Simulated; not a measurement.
# PbO6Li8, a composed functional: a self-consistent calculation at fixed positions

Program: an electronic-structure code (development build), plane waves with its own PAW datasets. The cell is a slab in vacuum. It was generated, and needn't be a real material.

## Input

Lengths are in Å, energies in eV and positions fractional. Keys for the starting density, mixing and convergence are left out.

```yaml
crystal:
  lattice:
    - [5.452191, 0.0, 0.0]
    - [-0.419618, 6.011022, 0.0]
    - [0.0, 0.0, 20.65504198]
  atoms:
    - { symbol: Pb, position: [0.890477, 0.083163, 0.43856703] }
    - { symbol: O, position: [0.210684, 0.905608, 0.47075825] }
    - { symbol: O, position: [0.742598, 0.048994, 0.53830978] }
    - { symbol: O, position: [0.722333, 0.773045, 0.4115218] }
    - { symbol: O, position: [0.577229, 0.272621, 0.41222392] }
    - { symbol: O, position: [0.548549, 0.561906, 0.54181007] }
    - { symbol: O, position: [0.078619, 0.398027, 0.46870192] }
    - { symbol: Li, position: [0.891033, 0.330451, 0.57682725] }
    - { symbol: Li, position: [0.394182, 0.256502, 0.50104008] }
    - { symbol: Li, position: [0.079417, 0.978448, 0.56134401] }
    - { symbol: Li, position: [0.522712, 0.826047, 0.49228022] }
    - { symbol: Li, position: [0.067471, 0.660356, 0.41367423] }
    - { symbol: Li, position: [0.194919, 0.60339, 0.51709995] }
    - { symbol: Li, position: [0.751971, 0.768772, 0.5884782] }
    - { symbol: Li, position: [0.721655, 0.497904, 0.46731674] }
kpoints:
  mp_grid: { grid: [4, 3, 1], shift: [0.5, 0.5, 0.0] }
magnetization:
  spin_polarized: false
scf:
  occupations: { method: fermi_dirac }
  lower_state_search: "off"
hamiltonian:
  pseudopotentials: { kind: paw }
  xc: { exchange: slater, correlation: pbe }
efield:
  axis: 3
  dipole_correction: true
basis:
  ecutwfc: 420
```

## Result

- Free energy: -16382.7918 eV per cell, -1092.1861 eV per atom (its zero depends on the PAW datasets)
- Energy extrapolated to zero smearing: -16382.7166 eV per cell
- Valence electrons: 74
- k-points at the start of the run: 6
- Spin: not polarised

Electrons near each atom are the smooth valence density's integral over a sphere (radii in Å: Pb 1.40, O 0.95, Li 1.40). The spheres may overlap, only waves up to 11 Å⁻¹ are summed, and the values aren't ionic charges.

| Atom | Electrons |
|---|---|
| Pb 1 | 12.22 |
| O 2 | 5.56 |
| O 3 | 5.58 |
| O 4 | 5.50 |
| O 5 | 5.41 |
| O 6 | 5.54 |
| O 7 | 5.59 |
| Li 8 | 2.74 |
| Li 9 | 3.08 |
| Li 10 | 3.05 |
| Li 11 | 4.08 |
| Li 12 | 3.25 |
| Li 13 | 4.07 |
| Li 14 | 3.23 |
| Li 15 | 3.99 |

Long-wave Fourier components of the smooth valence density, as its integral over the cell times exp(-iG·r), in electrons:

| h k l | d, Å | Re | Im |
|---|---|---|---|
| 0 0 1 | 20.655 | -68.4 | -8.82 |
| 0 0 2 | 10.328 | 53.3 | 15.0 |
| 0 0 3 | 6.885 | -33.1 | -17.0 |
| 0 1 0 | 6.011 | 6.97 | -1.55 |
| 0 1 1 | 5.772 | -8.08 | -0.82 |
| 0 1 -1 | 5.772 | -4.60 | 3.94 |
| 1 0 0 | 5.439 | 4.99 | 15.4 |
| 1 0 1 | 5.260 | -2.29 | -15.0 |
| 1 0 -1 | 5.260 | -7.13 | -11.1 |
| 0 1 2 | 5.195 | 7.77 | 2.70 |
| 0 1 -2 | 5.195 | 1.48 | -5.76 |
| 0 0 4 | 5.164 | 13.1 | 14.6 |
| 1 0 2 | 4.812 | 0.21 | 10.9 |
| 1 0 -2 | 4.812 | 7.48 | 2.78 |

This state isn't known to be the ground state.
